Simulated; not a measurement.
# Sn2Ni2Co2, PBE with spin-orbit coupling: a self-consistent calculation at fixed positions

Program: an electronic-structure code (development build), plane waves with its own PAW datasets. The cell matches entry 1524150 of the Crystallography Open Database, at 1.032 times its volume per atom.

## Input

Lengths are in Å, energies in eV and positions fractional. Keys for the starting density, mixing and convergence are left out.

```yaml
crystal:
  lattice:
    - [2.081505, 3.605267, 0.0]
    - [-2.081505, 3.605267, 0.0]
    - [0.0, 0.0, 5.262368]
  atoms:
    - { symbol: Sn, position: [0.3333, 0.3334, 0.25] }
    - { symbol: Sn, position: [0.6666, 0.6667, 0.75] }
    - { symbol: Ni, position: [0.3333, 0.3334, 0.75] }
    - { symbol: Ni, position: [0.6666, 0.6667, 0.25] }
    - { symbol: Co, position: [0.0, 0.0, 0.0] }
    - { symbol: Co, position: [0.0, 0.0, 0.5] }
kpoints:
  mp_grid: { grid: [5, 5, 4], shift: [0.0, 0.0, 0.5] }
magnetization:
  noncollinear: true
  spin_orbit: true
scf:
  occupations: { method: fermi_dirac }
hamiltonian:
  pseudopotentials: { kind: paw_fr }
  xc: pbe
basis:
  ecutwfc: 420
```

## Result

- Free energy: -33985.4531 eV per cell, -5664.2422 eV per atom (its zero depends on the PAW datasets)
- Energy extrapolated to zero smearing: -33985.3614 eV per cell
- Valence electrons: 98
- k-points at the start of the run: 18
- Spin: spinor wavefunctions, with every site's spin moment under 0.01 μB

Electrons near each atom are the smooth valence density's integral over a sphere (radii in Å: Sn 1.40, Ni 1.38, Co 1.39). The spheres may overlap, only waves up to 11 Å⁻¹ are summed, and the values aren't ionic charges.

| Atom | Electrons |
|---|---|
| Sn 1 | 12.70 |
| Sn 2 | 12.70 |
| Ni 3 | 18.12 |
| Ni 4 | 18.12 |
| Co 5 | 16.80 |
| Co 6 | 16.80 |

Long-wave Fourier components of the smooth valence density, as its integral over the cell times exp(-iG·r), in electrons:

| h k l | d, Å | Re | Im |
|---|---|---|---|
| 1 0 0 | 3.605 | 3.32 | -0.01 |
| 0 1 0 | 3.605 | 3.32 | 0.01 |
| 1 1 0 | 3.605 | 3.33 | 0.00 |
| 0 1 1 | 2.974 | 9.53 | 0.00 |
| 0 1 -1 | 2.974 | -9.53 | 0.00 |
| 1 0 1 | 2.974 | 9.53 | 0.00 |
| 1 0 -1 | 2.974 | -9.53 | 0.00 |
| 1 1 1 | 2.974 | -9.53 | 0.00 |
| 1 1 -1 | 2.974 | 9.53 | 0.00 |
| 0 0 2 | 2.631 | -16.5 | 0.00 |
| 0 1 2 | 2.125 | 36.8 | -0.01 |
| 0 1 -2 | 2.125 | 36.8 | -0.01 |
| 1 0 2 | 2.125 | 36.8 | 0.01 |
| 1 0 -2 | 2.125 | 36.8 | 0.01 |

A later search on this cell and these settings reached a state 3.4 meV per atom lower, so the state above isn't the ground state.
